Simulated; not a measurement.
# TbSe, PBE: a self-consistent calculation at fixed positions

Program: an electronic-structure code (development build), plane waves with its own PAW datasets. The cell is disordered. It was generated, and needn't be a real material.

## Input

Lengths are in Å, energies in eV and positions fractional. Keys for the starting density, mixing and convergence are left out.

```yaml
crystal:
  lattice:
    - [3.780348, -0.292849, -0.594629]
    - [0.010446, 3.525343, -0.034752]
    - [-0.102609, 0.113947, 3.887765]
  atoms:
    - { symbol: Tb, position: [0.547101, 0.744465, 0.189134] }
    - { symbol: Se, position: [0.021349, 0.187554, 0.739282] }
kpoints:
  mp_grid: { grid: [5, 5, 5], shift: [0.0, 0.5, 0.0] }
magnetization:
  spin_polarized: false
scf:
  occupations: { method: fermi_dirac }
  lower_state_search: "off"
hamiltonian:
  pseudopotentials: { kind: paw }
  xc: pbe
basis:
  ecutwfc: 420
```

## Result

- Free energy: -15411.0176 eV per cell, -7705.5088 eV per atom (its zero depends on the PAW datasets)
- Energy extrapolated to zero smearing: -15410.5904 eV per cell
- Valence electrons: 35
- k-points at the start of the run: 63
- Spin: not polarised

Electrons near each atom are the smooth valence density's integral over a sphere (radii in Å: Tb 1.40, Se 1.40). The spheres may overlap, only waves up to 11 Å⁻¹ are summed, and the values aren't ionic charges.

| Atom | Electrons |
|---|---|
| Tb 1 | 16.87 |
| Se 2 | 15.09 |

Long-wave Fourier components of the smooth valence density, as its integral over the cell times exp(-iG·r), in electrons:

| h k l | d, Å | Re | Im |
|---|---|---|---|
| 0 0 1 | 3.825 | 4.28 | -0.15 |
| 1 0 0 | 3.764 | -0.60 | 2.30 |
| 0 1 0 | 3.516 | 4.18 | 1.88 |
| 1 0 -1 | 2.967 | -9.49 | -19.7 |
| 1 -1 0 | 2.663 | 8.50 | 18.7 |
| 0 1 1 | 2.597 | 18.3 | 8.57 |
| 0 1 -1 | 2.581 | -19.0 | 0.40 |
| 1 1 0 | 2.485 | -0.16 | -18.8 |
| 1 0 1 | 2.468 | -0.23 | 19.2 |
| 1 -1 -1 | 2.337 | 0.30 | 1.14 |
| 1 1 -1 | 2.204 | -1.24 | -6.90 |
| 1 -1 1 | 2.060 | 1.04 | 3.92 |
| 1 1 1 | 1.982 | -0.49 | 1.50 |
| 0 0 2 | 1.913 | -12.6 | -6.05 |

This state isn't known to be the ground state.
